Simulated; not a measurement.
# RbCuF6Cs2, a composed functional: a self-consistent calculation at fixed positions

Program: an electronic-structure code (development build), plane waves with its own PAW datasets. The cell is a known structure type with other elements put in, at an estimated volume. It was generated, and needn't be a real material.

## Input

Lengths are in Å, energies in eV and positions fractional. Keys for the starting density, mixing and convergence are left out.

```yaml
crystal:
  lattice:
    - [0.0, 4.62779732, 4.62779732]
    - [4.62779732, 0.0, 4.62779732]
    - [4.62779732, 4.62779732, 0.0]
  atoms:
    - { symbol: Rb, position: [0.5, 0.5, 0.5] }
    - { symbol: Cu, position: [0.0, 0.0, 0.0] }
    - { symbol: F, position: [0.785, 0.215, 0.215] }
    - { symbol: F, position: [0.215, 0.785, 0.215] }
    - { symbol: F, position: [0.215, 0.785, 0.785] }
    - { symbol: F, position: [0.785, 0.215, 0.785] }
    - { symbol: F, position: [0.215, 0.215, 0.785] }
    - { symbol: F, position: [0.785, 0.785, 0.215] }
    - { symbol: Cs, position: [0.25, 0.25, 0.25] }
    - { symbol: Cs, position: [0.75, 0.75, 0.75] }
kpoints:
  mp_grid: { grid: [4, 4, 4], shift: [0.0, 0.0, 0.0] }
magnetization:
  spin_polarized: false
scf:
  occupations: { method: fermi_dirac, width: 0.0103 }
  lower_state_search: "off"
hamiltonian:
  pseudopotentials: { kind: paw }
  xc:
    exchange: { pbe: { weight: 1.0, kappa: 1.096, mu: 0.1362 } }
    correlation: lda
basis:
  ecutwfc: 420
```

## Result

- Free energy: -26057.6723 eV per cell, -2605.7672 eV per atom (its zero depends on the PAW datasets)
- Energy extrapolated to zero smearing: -26057.6653 eV per cell
- Valence electrons: 88
- k-points at the start of the run: 8
- Spin: not polarised

Electrons near each atom are the smooth valence density's integral over a sphere (radii in Å: Rb 1.40, Cu 1.40, F 0.96, Cs 1.40). The spheres may overlap, only waves up to 11 Å⁻¹ are summed, and the values aren't ionic charges.

| Atom | Electrons |
|---|---|
| Rb 1 | 7.50 |
| Cu 2 | 18.81 |
| F 3 | 6.67 |
| F 4 | 6.67 |
| F 5 | 6.67 |
| F 6 | 6.67 |
| F 7 | 6.67 |
| F 8 | 6.67 |
| Cs 9 | 6.68 |
| Cs 10 | 6.68 |

Long-wave Fourier components of the smooth valence density, as its integral over the cell times exp(-iG·r), in electrons:

| h k l | d, Å | Re | Im |
|---|---|---|---|
| 0 0 1 | 5.344 | 18.9 | 0.00 |
| 0 1 0 | 5.344 | 18.9 | 0.00 |
| 1 0 0 | 5.344 | 18.9 | 0.00 |
| 1 1 1 | 5.344 | 18.9 | 0.00 |
| 0 1 1 | 4.628 | 25.9 | 0.00 |
| 1 0 1 | 4.628 | 25.9 | 0.00 |
| 1 1 0 | 4.628 | 25.9 | 0.00 |
| 0 1 -1 | 3.272 | 17.2 | 0.00 |
| 1 0 -1 | 3.272 | 17.2 | 0.00 |
| 1 1 2 | 3.272 | 17.2 | 0.00 |
| 1 2 1 | 3.272 | 17.2 | 0.00 |
| 1 -1 0 | 3.272 | 17.2 | 0.00 |
| 2 1 1 | 3.272 | 17.2 | 0.00 |
| 0 1 2 | 2.791 | 8.11 | 0.00 |

This state isn't known to be the ground state.
